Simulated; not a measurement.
# BaEr2CoO5, r2SCAN: a self-consistent calculation at fixed positions

Program: an electronic-structure code (development build), plane waves with its own PAW datasets. The cell is strained, with displaced atoms. It was generated, and needn't be a real material.

## Input

Lengths are in Å, energies in eV and positions fractional. Keys for the starting density, mixing and convergence are left out.

```yaml
crystal:
  lattice:
    - [0.048214, 5.861672, 0.039025]
    - [3.842627, 0.031201, 0.023025]
    - [1.910207, 2.907814, -5.740297]
  atoms:
    - { symbol: Ba, position: [0.016106, 0.010571, 0.99417] }
    - { symbol: Er, position: [0.714165, 0.221628, 0.58848] }
    - { symbol: Er, position: [0.307561, 0.795268, 0.397693] }
    - { symbol: Co, position: [0.488858, 0.503575, 0.010424] }
    - { symbol: O, position: [0.507163, 0.004156, 0.994892] }
    - { symbol: O, position: [0.106024, 0.33787, 0.3119] }
    - { symbol: O, position: [0.611402, 0.368027, 0.273167] }
    - { symbol: O, position: [0.89854, 0.614482, 0.690796] }
    - { symbol: O, position: [0.424452, 0.688295, 0.698593] }
kpoints:
  mp_grid: { grid: [4, 5, 3], shift: [0.5, 0.0, 0.0] }
magnetization:
  spin_polarized: false
scf:
  occupations: { method: fermi_dirac, width: 0.0196 }
  lower_state_search: standard
hamiltonian:
  pseudopotentials: { kind: paw }
  xc: r2scan
basis:
  ecutwfc: 500
```

## Result

- Free energy: -38142.8904 eV per cell, -4238.0989 eV per atom (its zero depends on the PAW datasets)
- Energy extrapolated to zero smearing: -38142.8566 eV per cell
- Valence electrons: 101
- k-points at the start of the run: 30
- Spin: not polarised

Electrons near each atom are the smooth valence density's integral over a sphere (radii in Å: Ba 1.40, Er 1.40, Co 1.39, O 0.95). The spheres may overlap, only waves up to 11 Å⁻¹ are summed, and the values aren't ionic charges.

| Atom | Electrons |
|---|---|
| Ba 1 | 7.34 |
| Er 2 | 20.04 |
| Er 3 | 19.99 |
| Co 4 | 16.81 |
| O 5 | 5.77 |
| O 6 | 5.67 |
| O 7 | 5.64 |
| O 8 | 5.64 |
| O 9 | 5.65 |

Long-wave Fourier components of the smooth valence density, as the integral over the cell of the density times exp(-iG·r), in electrons:

| h k l | d, Å | Re | Im |
|---|---|---|---|
| 0 0 1 | 5.771 | -10.2 | -2.11 |
| 1 0 0 | 5.254 | -25.1 | 0.19 |
| 1 0 1 | 5.198 | -26.6 | -0.11 |
| 0 1 0 | 3.659 | -8.32 | -0.54 |
| 0 1 1 | 3.632 | -3.96 | 0.90 |
| 1 1 1 | 3.237 | -15.0 | 1.64 |
| 1 0 -1 | 3.236 | 9.20 | -3.93 |
| 1 0 2 | 3.197 | 13.2 | 1.38 |
| 1 -1 0 | 3.189 | -19.0 | 1.66 |
| 2 0 1 | 2.930 | 30.6 | -0.97 |
| 0 0 2 | 2.885 | 15.7 | -1.51 |
| 1 1 0 | 2.845 | 34.1 | -6.03 |
| 1 1 2 | 2.803 | 31.1 | -0.13 |
| 1 -1 1 | 2.795 | 34.3 | -1.76 |

This state isn't known to be the ground state. Spin polarisation was switched off, and a magnetic state may lie much lower.
